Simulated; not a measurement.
# Pb4Tl2Nb10, r2SCAN: a self-consistent calculation at fixed positions

Program: an electronic-structure code (development build), plane waves with its own PAW datasets. The cell is a known structure type with other elements put in, then strained and with its atoms displaced. It was generated, and needn't be a real material.

## Input

Lengths are in Å, energies in eV and positions fractional. Keys for the starting density, mixing and convergence are left out.

```yaml
crystal:
  lattice:
    - [-0.029829, 0.00296, 5.422835]
    - [5.540348, -5.518447, 2.677895]
    - [5.509741, 5.458012, -2.738889]
  atoms:
    - { symbol: Pb, position: [0.673588, 0.494437, 0.836768] }
    - { symbol: Pb, position: [0.170932, 0.166097, 0.498717] }
    - { symbol: Pb, position: [0.332874, 0.498152, 0.161835] }
    - { symbol: Pb, position: [0.821888, 0.836433, 0.499117] }
    - { symbol: Tl, position: [0.270217, 0.993299, 0.004863] }
    - { symbol: Tl, position: [0.749856, 0.00615, 0.997256] }
    - { symbol: Nb, position: [0.757963, 0.503983, 0.498135] }
    - { symbol: Nb, position: [0.246504, 0.496307, 0.49271] }
    - { symbol: Nb, position: [0.222897, 0.860604, 0.289479] }
    - { symbol: Nb, position: [0.066827, 0.702085, 0.856437] }
    - { symbol: Nb, position: [0.781843, 0.15042, 0.707411] }
    - { symbol: Nb, position: [0.926489, 0.288844, 0.144062] }
    - { symbol: Nb, position: [0.279834, 0.296909, 0.85379] }
    - { symbol: Nb, position: [0.421795, 0.855458, 0.705339] }
    - { symbol: Nb, position: [0.709783, 0.709473, 0.142404] }
    - { symbol: Nb, position: [0.56485, 0.14711, 0.287426] }
kpoints:
  mp_grid: { grid: [4, 3, 3], shift: [0.5, 0.5, 0.5] }
magnetization:
  spin_polarized: false
scf:
  occupations: { method: fermi_dirac }
  lower_state_search: "off"
hamiltonian:
  pseudopotentials: { kind: paw }
  xc: r2scan
basis:
  ecutwfc: 500
```

## Result

- Free energy: -116232.9440 eV per cell, -7264.5590 eV per atom (its zero depends on the PAW datasets)
- Energy extrapolated to zero smearing: -116232.7807 eV per cell
- Valence electrons: 212
- k-points at the start of the run: 18
- Spin: not polarised

Electrons near each atom are the smooth valence density's integral over a sphere (radii in Å: Pb 1.40, Tl 1.40, Nb 1.40). The spheres may overlap, only waves up to 11 Å⁻¹ are summed, and the values aren't ionic charges.

| Atom | Electrons |
|---|---|
| Pb 1 | 12.35 |
| Pb 2 | 12.35 |
| Pb 3 | 12.36 |
| Pb 4 | 12.33 |
| Tl 5 | 11.87 |
| Tl 6 | 11.85 |
| Nb 7 | 11.28 |
| Nb 8 | 11.27 |
| Nb 9 | 11.16 |
| Nb 10 | 11.14 |
| Nb 11 | 11.15 |
| Nb 12 | 11.18 |
| Nb 13 | 11.17 |
| Nb 14 | 11.13 |
| Nb 15 | 11.16 |
| Nb 16 | 11.18 |

Long-wave Fourier components of the smooth valence density, as its integral over the cell times exp(-iG·r), in electrons:

| h k l | d, Å | Re | Im |
|---|---|---|---|
| 0 1 0 | 7.831 | 3.58 | -1.29 |
| 0 0 1 | 7.746 | 4.92 | -0.98 |
| 0 1 1 | 5.524 | 5.33 | -1.06 |
| 0 1 -1 | 5.489 | 4.98 | 0.96 |
| 1 0 -1 | 4.889 | 0.41 | -1.16 |
| 1 0 0 | 4.864 | -1.64 | -0.07 |
| 1 1 -1 | 4.860 | 2.44 | 0.51 |
| 1 1 0 | 4.847 | -3.15 | -1.16 |
| 0 2 0 | 3.916 | 6.25 | 1.18 |
| 0 0 2 | 3.873 | 6.71 | -0.11 |
| 1 -1 -1 | 3.678 | -8.60 | 1.09 |
| 1 -1 0 | 3.662 | 4.58 | 0.30 |
| 1 0 -2 | 3.658 | 6.78 | -0.51 |
| 1 1 -2 | 3.641 | -7.04 | 1.80 |

This state isn't known to be the ground state.
